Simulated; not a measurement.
# SrTe, PBE: a self-consistent calculation at fixed positions

Program: an electronic-structure code (development build), plane waves with its own PAW datasets. The cell is a known structure type with other elements put in, then strained and with its atoms displaced. It was generated, and needn't be a real material.

## Input

Lengths are in Å, energies in eV and positions fractional. Keys for the starting density, mixing and convergence are left out.

```yaml
crystal:
  lattice:
    - [-0.01337, 3.805354, 3.471934]
    - [3.571019, 0.190765, 3.2678]
    - [3.532585, 3.562785, 0.229199]
  atoms:
    - { symbol: Sr, position: [0.009759, 0.994467, 0.014258] }
    - { symbol: Te, position: [0.490719, 0.492476, 0.516451] }
kpoints:
  mp_grid: { grid: [4, 5, 5], shift: [0.0, 0.5, 0.5] }
magnetization:
  spin_polarized: false
scf:
  occupations: { method: fermi_dirac }
  lower_state_search: "off"
hamiltonian:
  pseudopotentials: { kind: paw }
  xc: pbe
basis:
  ecutwfc: 420
```

## Result

- Free energy: -10527.4797 eV per cell, -5263.7398 eV per atom (its zero depends on the PAW datasets)
- Energy extrapolated to zero smearing: -10527.4797 eV per cell
- Valence electrons: 26
- k-points at the start of the run: 51
- Spin: not polarised

Electrons near each atom are the smooth valence density's integral over a sphere (radii in Å: Sr 1.40, Te 1.40). The spheres may overlap, only waves up to 11 Å⁻¹ are summed, and the values aren't ionic charges.

| Atom | Electrons |
|---|---|
| Sr 1 | 7.96 |
| Te 2 | 14.18 |

Long-wave Fourier components of the smooth valence density, as its integral over the cell times exp(-iG·r), in electrons:

| h k l | d, Å | Re | Im |
|---|---|---|---|
| 1 0 0 | 4.168 | -5.75 | -1.09 |
| 1 1 1 | 4.152 | -5.79 | -0.76 |
| 0 1 0 | 3.841 | -5.51 | -0.33 |
| 0 0 1 | 3.787 | -5.43 | 0.64 |
| 1 0 1 | 3.566 | 16.3 | -1.32 |
| 0 1 1 | 3.558 | 16.3 | -0.91 |
| 1 1 0 | 3.236 | 14.9 | 0.93 |
| 2 1 1 | 2.563 | 11.7 | -0.17 |
| 1 -1 0 | 2.538 | 11.7 | -0.27 |
| 1 1 2 | 2.500 | 11.3 | -1.53 |
| 1 2 1 | 2.405 | 10.8 | 0.10 |
| 1 0 -1 | 2.384 | 10.6 | 1.29 |
| 0 1 -1 | 2.259 | 9.85 | 1.42 |
| 2 0 1 | 2.221 | -3.85 | -0.71 |

This state isn't known to be the ground state.
